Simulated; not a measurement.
# SeC4NH9, r2SCAN: a self-consistent calculation at fixed positions

Program: an electronic-structure code (development build), plane waves with its own PAW datasets. The system is an isolated atom, molecule or cluster in a periodic box.

## Input

Lengths are in Å, energies in eV and positions fractional. Keys for the starting density, mixing and convergence are left out.

```yaml
crystal:
  lattice:
    - [13.362739, 0.0, 0.0]
    - [0.0, 13.08117, 0.0]
    - [0.0, 0.0, 13.333647]
  atoms:
    - { symbol: Se, position: [0.611965272, 0.407236996, 0.363767995] }
    - { symbol: C, position: [0.526134985, 0.520330581, 0.406314244] }
    - { symbol: C, position: [0.580535401, 0.580231082, 0.492653278] }
    - { symbol: "N", position: [0.57778424, 0.519775693, 0.584176541] }
    - { symbol: C, position: [0.476571484, 0.526721763, 0.623086859] }
    - { symbol: C, position: [0.41902674, 0.445205939, 0.620229613] }
    - { symbol: H, position: [0.61752335, 0.350152199, 0.463781479] }
    - { symbol: H, position: [0.513548274, 0.567395551, 0.343521964] }
    - { symbol: H, position: [0.457863965, 0.486152405, 0.434399769] }
    - { symbol: H, position: [0.541159175, 0.649847801, 0.500269453] }
    - { symbol: H, position: [0.657225938, 0.594239945, 0.467959918] }
    - { symbol: H, position: [0.622671069, 0.560010828, 0.632987979] }
    - { symbol: H, position: [0.450008565, 0.597972351, 0.656478036] }
    - { symbol: H, position: [0.444005581, 0.377618223, 0.585690945] }
    - { symbol: H, position: [0.342774062, 0.44924429, 0.649204562] }
kpoints:
  mp_grid: { grid: [1, 1, 1], shift: [0.0, 0.0, 0.0] }
magnetization:
  spin_polarized: false
scf:
  occupations: { method: fermi_dirac }
  lower_state_search: "off"
hamiltonian:
  pseudopotentials: { kind: paw }
  xc: r2scan
basis:
  ecutwfc: 500
```

## Result

- Free energy: -7012.7439 eV per cell, -467.5163 eV per atom (its zero depends on the PAW datasets)
- Energy extrapolated to zero smearing: -7012.7439 eV per cell
- Valence electrons: 46
- k-points at the start of the run: 1
- Spin: not polarised

Electrons near each atom are the smooth valence density's integral over a sphere (radii in Å: Se 1.40, C 1.06, N 1.02, H 0.66). The spheres may overlap, only waves up to 11 Å⁻¹ are summed, and the values aren't ionic charges.

| Atom | Electrons |
|---|---|
| Se 1 | 15.26 |
| C 2 | 4.47 |
| C 3 | 4.75 |
| N 4 | 5.51 |
| C 5 | 4.74 |
| C 6 | 4.67 |
| H 7 | 0.66 |
| H 8 | 0.93 |
| H 9 | 0.89 |
| H 10 | 0.94 |
| H 11 | 0.89 |
| H 12 | 0.95 |
| H 13 | 0.88 |
| H 14 | 0.92 |
| H 15 | 0.87 |

Long-wave Fourier components of the smooth valence density, as its integral over the cell times exp(-iG·r), in electrons:

| h k l | d, Å | Re | Im |
|---|---|---|---|
| 1 0 0 | 13.363 | -37.9 | 13.3 |
| 0 0 1 | 13.334 | -34.1 | -5.20 |
| 0 1 0 | 13.081 | -39.8 | -5.69 |
| 1 0 1 | 9.439 | 37.6 | -6.73 |
| 1 0 -1 | 9.439 | 19.0 | -13.4 |
| 1 1 0 | 9.348 | 36.0 | -7.16 |
| 1 -1 0 | 9.348 | 30.0 | -14.6 |
| 0 1 1 | 9.338 | 23.7 | 6.32 |
| 0 1 -1 | 9.338 | 35.3 | -0.64 |
| 1 1 1 | 7.654 | -29.3 | -0.28 |
| 1 1 -1 | 7.654 | -22.8 | 13.4 |
| 1 -1 1 | 7.654 | -35.1 | 12.6 |
| 1 -1 -1 | 7.654 | -11.2 | 7.29 |
| 2 0 0 | 6.681 | 18.8 | -19.2 |

This state isn't known to be the ground state.
